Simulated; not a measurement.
# NaZn2Rh, PBE: a self-consistent calculation at fixed positions

Program: an electronic-structure code (development build), plane waves with its own PAW datasets. The cell is a known structure type with other elements put in, at an estimated volume. It was generated, and needn't be a real material.

## Input

Lengths are in Å, energies in eV and positions fractional. Keys for the starting density, mixing and convergence are left out.

```yaml
crystal:
  lattice:
    - [3.41712, 0.0, 0.0]
    - [-1.70856, 2.959316, 0.0]
    - [0.0, -1.972873, 5.710643]
  atoms:
    - { symbol: Na, position: [0.0, 0.0, 0.0] }
    - { symbol: Zn, position: [0.234, 0.468, 0.702] }
    - { symbol: Zn, position: [0.766, 0.532, 0.298] }
    - { symbol: Rh, position: [0.5, 0.0, 0.5] }
kpoints:
  mp_grid: { grid: [6, 6, 3], shift: [0.0, 0.5, 0.0] }
magnetization:
  spin_polarized: false
scf:
  occupations: { method: fermi_dirac, width: 0.0884 }
  lower_state_search: "off"
hamiltonian:
  pseudopotentials: { kind: paw }
  xc: pbe
basis:
  ecutwfc: 420
```

## Result

- Free energy: -14525.1959 eV per cell, -3631.2990 eV per atom (its zero depends on the PAW datasets)
- Energy extrapolated to zero smearing: -14525.1826 eV per cell
- Valence electrons: 50
- k-points at the start of the run: 33
- Spin: not polarised

Electrons near each atom are the smooth valence density's integral over a sphere (radii in Å: Na 1.40, Zn 1.40, Rh 1.40). The spheres may overlap, only waves up to 11 Å⁻¹ are summed, and the values aren't ionic charges.

| Atom | Electrons |
|---|---|
| Na 1 | 8.66 |
| Zn 2 | 11.84 |
| Zn 3 | 11.84 |
| Rh 4 | 16.79 |

Long-wave Fourier components of the smooth valence density, as its integral over the cell times exp(-iG·r), in electrons:

| h k l | d, Å | Re | Im |
|---|---|---|---|
| 0 0 1 | 5.711 | -13.2 | 0.00 |
| 0 1 -1 | 2.916 | -2.29 | 0.00 |
| 1 0 0 | 2.916 | -2.29 | 0.00 |
| 1 -1 0 | 2.916 | -2.29 | 0.00 |
| 0 0 2 | 2.855 | 3.19 | 0.00 |
| 0 1 0 | 2.797 | 0.73 | 0.00 |
| 1 0 -1 | 2.797 | 0.73 | 0.00 |
| 1 -1 1 | 2.797 | 0.73 | 0.00 |
| 0 1 -2 | 2.435 | 28.3 | 0.00 |
| 1 0 1 | 2.435 | 28.3 | 0.00 |
| 1 -1 -1 | 2.435 | 28.3 | 0.00 |
| 0 1 1 | 2.240 | 4.61 | 0.00 |
| 1 0 -2 | 2.240 | 4.60 | 0.00 |
| 1 -1 2 | 2.240 | 4.60 | 0.00 |

This state isn't known to be the ground state.
